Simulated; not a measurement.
# Ba2H2Br2, PBE: a self-consistent calculation at fixed positions

Program: an electronic-structure code (development build), plane waves with its own PAW datasets. The cell is a known structure type with other elements put in, then strained and with its atoms displaced. It was generated, and needn't be a real material.

## Input

Lengths are in Å, energies in eV and positions fractional. Keys for the starting density, mixing and convergence are left out.

```yaml
crystal:
  lattice:
    - [4.631601, -0.044709, -0.022384]
    - [-0.044709, 4.582499, 0.060279]
    - [-0.036572, 0.098487, 7.647938]
  atoms:
    - { symbol: Ba, position: [0.994372, 0.44163, 0.200126] }
    - { symbol: Ba, position: [0.501049, 0.961615, 0.790436] }
    - { symbol: H, position: [0.061918, 0.916837, 0.001671] }
    - { symbol: H, position: [0.451522, 0.476384, 0.025909] }
    - { symbol: Br, position: [0.963513, 0.487136, 0.624492] }
    - { symbol: Br, position: [0.450622, 0.96998, 0.344679] }
kpoints:
  mp_grid: { grid: [4, 4, 3], shift: [0.5, 0.5, 0.5] }
magnetization:
  spin_polarized: false
scf:
  occupations: { method: fermi_dirac }
  lower_state_search: "off"
hamiltonian:
  pseudopotentials: { kind: paw }
  xc: pbe
basis:
  ecutwfc: 420
```

## Result

- Free energy: -17505.4813 eV per cell, -2917.5802 eV per atom (its zero depends on the PAW datasets)
- Energy extrapolated to zero smearing: -17505.4813 eV per cell
- Valence electrons: 36
- k-points at the start of the run: 24
- Spin: not polarised

Electrons near each atom are the smooth valence density's integral over a sphere (radii in Å: Ba 1.40, H 0.66, Br 1.40). The spheres may overlap, only waves up to 11 Å⁻¹ are summed, and the values aren't ionic charges.

| Atom | Electrons |
|---|---|
| Ba 1 | 7.34 |
| Ba 2 | 7.31 |
| H 3 | 0.62 |
| H 4 | 0.62 |
| Br 5 | 6.10 |
| Br 6 | 6.11 |

Long-wave Fourier components of the smooth valence density, as the integral over the cell of the density times exp(-iG·r), in electrons:

| h k l | d, Å | Re | Im |
|---|---|---|---|
| 0 0 1 | 7.646 | -1.22 | -0.86 |
| 1 0 0 | 4.631 | 0.09 | -0.83 |
| 0 1 0 | 4.581 | 0.01 | 0.16 |
| 1 0 -1 | 3.977 | 1.33 | 2.76 |
| 0 1 1 | 3.975 | -1.74 | 2.88 |
| 1 0 1 | 3.945 | -2.08 | -3.87 |
| 0 1 -1 | 3.885 | 2.33 | -3.01 |
| 0 0 2 | 3.823 | -7.87 | -1.10 |
| 1 -1 0 | 3.288 | -13.0 | 0.79 |
| 1 1 0 | 3.226 | -11.7 | -4.51 |
| 1 -1 -1 | 3.049 | 2.96 | 0.43 |
| 1 -1 1 | 2.994 | 3.40 | 0.62 |
| 1 1 1 | 2.985 | 2.11 | 1.07 |
| 0 1 2 | 2.973 | -3.26 | 9.49 |

This state isn't known to be the ground state.
